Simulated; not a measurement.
# Sr2H2I2, PBE: a self-consistent calculation at fixed positions

Program: an electronic-structure code (development build), plane waves with its own PAW datasets. The cell is a crystal's, with a point defect. It was generated, and needn't be a real material.

## Input

Lengths are in Å, energies in eV and positions fractional. Keys for the starting density, mixing and convergence are left out.

```yaml
crystal:
  lattice:
    - [4.330489, 0.007982, -0.000652]
    - [0.007982, 4.370592, 2.4e-05]
    - [-0.001261, 4.7e-05, 8.460276]
  atoms:
    - { symbol: Sr, position: [0.014789, 0.487957, 0.194594] }
    - { symbol: Sr, position: [0.506781, 0.003943, 0.80105] }
    - { symbol: H, position: [0.997885, 0.999737, 0.005354] }
    - { symbol: I, position: [0.507026, 0.492877, 0.997638] }
    - { symbol: H, position: [0.001511, 0.487056, 0.695141] }
    - { symbol: I, position: [0.503821, 0.999915, 0.301235] }
kpoints:
  mp_grid: { grid: [4, 4, 2], shift: [0.5, 0.0, 0.5] }
magnetization:
  spin_polarized: false
scf:
  occupations: { method: fermi_dirac, width: 0.0349 }
  lower_state_search: "off"
hamiltonian:
  pseudopotentials: { kind: paw }
  xc: pbe
basis:
  ecutwfc: 420
```

## Result

- Free energy: -22147.9793 eV per cell, -3691.3299 eV per atom (its zero depends on the PAW datasets)
- Energy extrapolated to zero smearing: -22147.9793 eV per cell
- Valence electrons: 56
- k-points at the start of the run: 16
- Spin: not polarised

Electrons near each atom are the smooth valence density's integral over a sphere (radii in Å: Sr 1.40, H 0.66, I 1.40). The spheres may overlap, only waves up to 11 Å⁻¹ are summed, and the values aren't ionic charges.

| Atom | Electrons |
|---|---|
| Sr 1 | 8.25 |
| Sr 2 | 8.13 |
| H 3 | 0.61 |
| I 4 | 15.51 |
| H 5 | 0.56 |
| I 6 | 15.22 |

Long-wave Fourier components of the smooth valence density, as the integral over the cell of the density times exp(-iG·r), in electrons:

| h k l | d, Å | Re | Im |
|---|---|---|---|
| 0 0 1 | 8.460 | 17.2 | -13.7 |
| 0 1 0 | 4.371 | -0.09 | -1.33 |
| 1 0 0 | 4.330 | -24.0 | 0.55 |
| 0 0 2 | 4.230 | -7.14 | 7.12 |
| 0 1 1 | 3.883 | -15.2 | -2.25 |
| 0 1 -1 | 3.883 | -14.8 | 0.80 |
| 1 0 -1 | 3.855 | -7.10 | -0.75 |
| 1 0 1 | 3.854 | -8.07 | 1.45 |
| 1 1 0 | 3.082 | -9.46 | 0.60 |
| 1 -1 0 | 3.071 | -9.40 | 0.30 |
| 0 1 2 | 3.040 | -17.4 | 12.2 |
| 0 1 -2 | 3.040 | -17.0 | -12.3 |
| 1 0 -2 | 3.026 | -1.14 | 13.4 |
| 1 0 2 | 3.026 | -2.28 | -12.5 |

This state isn't known to be the ground state.
